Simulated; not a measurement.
# KLaO2, r2SCAN0: a self-consistent calculation at fixed positions

Program: an electronic-structure code (development build), plane waves with its own PAW datasets. The cell matches entry 1534369 of the Crystallography Open Database, at 0.984 times its volume per atom.

## Input

Lengths are in Å, energies in eV and positions fractional. Keys for the starting density, mixing and convergence are left out.

```yaml
crystal:
  lattice:
    - [3.680191, 0.0, 0.0]
    - [-1.840095, 3.187145, 0.0]
    - [-1.840095, 1.062382, 6.20328]
  atoms:
    - { symbol: K, position: [0.0, 0.0, 0.0] }
    - { symbol: La, position: [0.5, 0.5, 0.5] }
    - { symbol: O, position: [0.24, 0.76, 0.72] }
    - { symbol: O, position: [0.76, 0.24, 0.28] }
kpoints:
  mp_grid: { grid: [4, 4, 2], shift: [0, 0, 0] }
magnetization:
  spin_polarized: false
scf:
  occupations: { method: fermi_dirac }
hamiltonian:
  pseudopotentials: { kind: paw }
  xc: r2scan0
basis:
  ecutwfc: 500
```

## Result

The hybrid ran on the mesh above. Its free energy and density were then corrected to a 6×6×3 mesh, by adding the change that an r2SCAN run showed between the two meshes.

- Free energy: -8949.2285 eV per cell, -2237.3071 eV per atom (its zero depends on the PAW datasets)
- Valence electrons: 32
- k-points at the start of the run: 14
- Spin: not polarised

Electrons near each atom are the smooth valence density's integral over a sphere (radii in Å: K 1.40, La 1.40, O 0.95). The spheres may overlap, only waves up to 11 Å⁻¹ are summed, and the values aren't ionic charges.

| Atom | Electrons |
|---|---|
| K 1 | 7.91 |
| La 2 | 8.14 |
| O 3 | 5.67 |
| O 4 | 5.67 |

Long-wave Fourier components of the smooth valence density, as its integral over the cell times exp(-iG·r), in electrons:

| h k l | d, Å | Re | Im |
|---|---|---|---|
| 0 0 1 | 6.203 | -2.84 | 0.00 |
| 1 0 0 | 3.141 | 1.59 | 0.00 |
| 1 -1 -1 | 3.141 | 1.59 | 0.00 |
| 0 1 0 | 3.141 | 1.59 | 0.00 |
| 0 0 2 | 3.102 | 0.68 | 0.00 |
| 1 -1 0 | 3.015 | -0.10 | 0.00 |
| 0 1 1 | 3.015 | -0.10 | 0.00 |
| 1 0 -1 | 3.015 | -0.10 | 0.00 |
| 1 0 1 | 2.629 | 15.7 | 0.00 |
| 1 -1 -2 | 2.629 | 15.7 | 0.00 |
| 0 1 -1 | 2.629 | 15.7 | 0.00 |
| 1 -1 1 | 2.421 | 3.79 | 0.00 |
| 0 1 2 | 2.421 | 3.79 | 0.00 |
| 1 0 -2 | 2.421 | 3.79 | 0.00 |

This state isn't known to be the ground state.
